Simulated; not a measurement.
# Cs4Si2P4, a composed functional: a self-consistent calculation at fixed positions

Program: an electronic-structure code (development build), plane waves with its own PAW datasets. The cell is a known structure type with other elements put in, at an estimated volume, with no exact symmetry. It was generated, and needn't be a real material.

## Input

Lengths are in Å, energies in eV and positions fractional. Keys for the starting density, mixing and convergence are left out.

```yaml
crystal:
  lattice:
    - [-0.07639206, -0.13577867, 6.4263314]
    - [7.10541619, -3.81347291, 3.20783795]
    - [7.25598761, 3.95390674, -3.38201468]
  atoms:
    - { symbol: Cs, position: [0.324206, 0.030217, 0.674454] }
    - { symbol: Cs, position: [0.660673, 0.978156, 0.322416] }
    - { symbol: Cs, position: [0.171703, 0.702957, 0.029842] }
    - { symbol: Cs, position: [0.839228, 0.337304, 0.972636] }
    - { symbol: Si, position: [0.258083, 0.503095, 0.506639] }
    - { symbol: Si, position: [0.758162, 0.484894, 0.491787] }
    - { symbol: P, position: [0.371157, 0.724515, 0.452761] }
    - { symbol: P, position: [0.628673, 0.260805, 0.533565] }
    - { symbol: P, position: [0.156173, 0.431957, 0.738033] }
    - { symbol: P, position: [0.870681, 0.563873, 0.276606] }
kpoints:
  mp_grid: { grid: [4, 3, 3], shift: [0.5, 0.0, 0.5] }
magnetization:
  spin_polarized: false
scf:
  occupations: { method: fermi_dirac, width: 0.0128 }
  lower_state_search: "off"
hamiltonian:
  pseudopotentials: { kind: paw }
  xc: { exchange: b88, correlation: lyp }
basis:
  ecutwfc: 420
```

## Result

- Free energy: -27080.0773 eV per cell, -2708.0077 eV per atom (its zero depends on the PAW datasets)
- Energy extrapolated to zero smearing: -27080.0773 eV per cell
- Valence electrons: 64
- k-points at the start of the run: 18
- Spin: not polarised

Electrons near each atom are the smooth valence density's integral over a sphere (radii in Å: Cs 1.40, Si 1.40, P 1.39). The spheres may overlap, only waves up to 11 Å⁻¹ are summed, and the values aren't ionic charges.

| Atom | Electrons |
|---|---|
| Cs 1 | 6.70 |
| Cs 2 | 6.69 |
| Cs 3 | 6.69 |
| Cs 4 | 6.69 |
| Si 5 | 3.62 |
| Si 6 | 3.50 |
| P 7 | 4.57 |
| P 8 | 4.51 |
| P 9 | 4.51 |
| P 10 | 4.65 |

Long-wave Fourier components of the smooth valence density, as its integral over the cell times exp(-iG·r), in electrons:

| h k l | d, Å | Re | Im |
|---|---|---|---|
| 0 1 1 | 7.178 | 6.26 | 0.92 |
| 0 0 1 | 6.787 | -8.01 | -0.50 |
| 0 1 0 | 6.683 | -6.82 | -0.02 |
| 1 0 -1 | 5.913 | 0.89 | -0.54 |
| 1 1 0 | 5.811 | -1.08 | -0.54 |
| 1 1 -1 | 5.017 | -0.37 | -0.92 |
| 1 0 0 | 4.812 | -0.39 | -0.82 |
| 1 0 -2 | 4.173 | 8.93 | 0.59 |
| 0 1 2 | 4.088 | -9.86 | -0.89 |
| 1 2 0 | 4.054 | -7.17 | 2.63 |
| 0 2 1 | 4.020 | -11.5 | 2.46 |
| 1 -1 -1 | 4.008 | -6.40 | -1.90 |
| 1 1 1 | 3.987 | 7.62 | -1.02 |
| 1 -1 -2 | 3.881 | -0.97 | -0.17 |

This state isn't known to be the ground state.
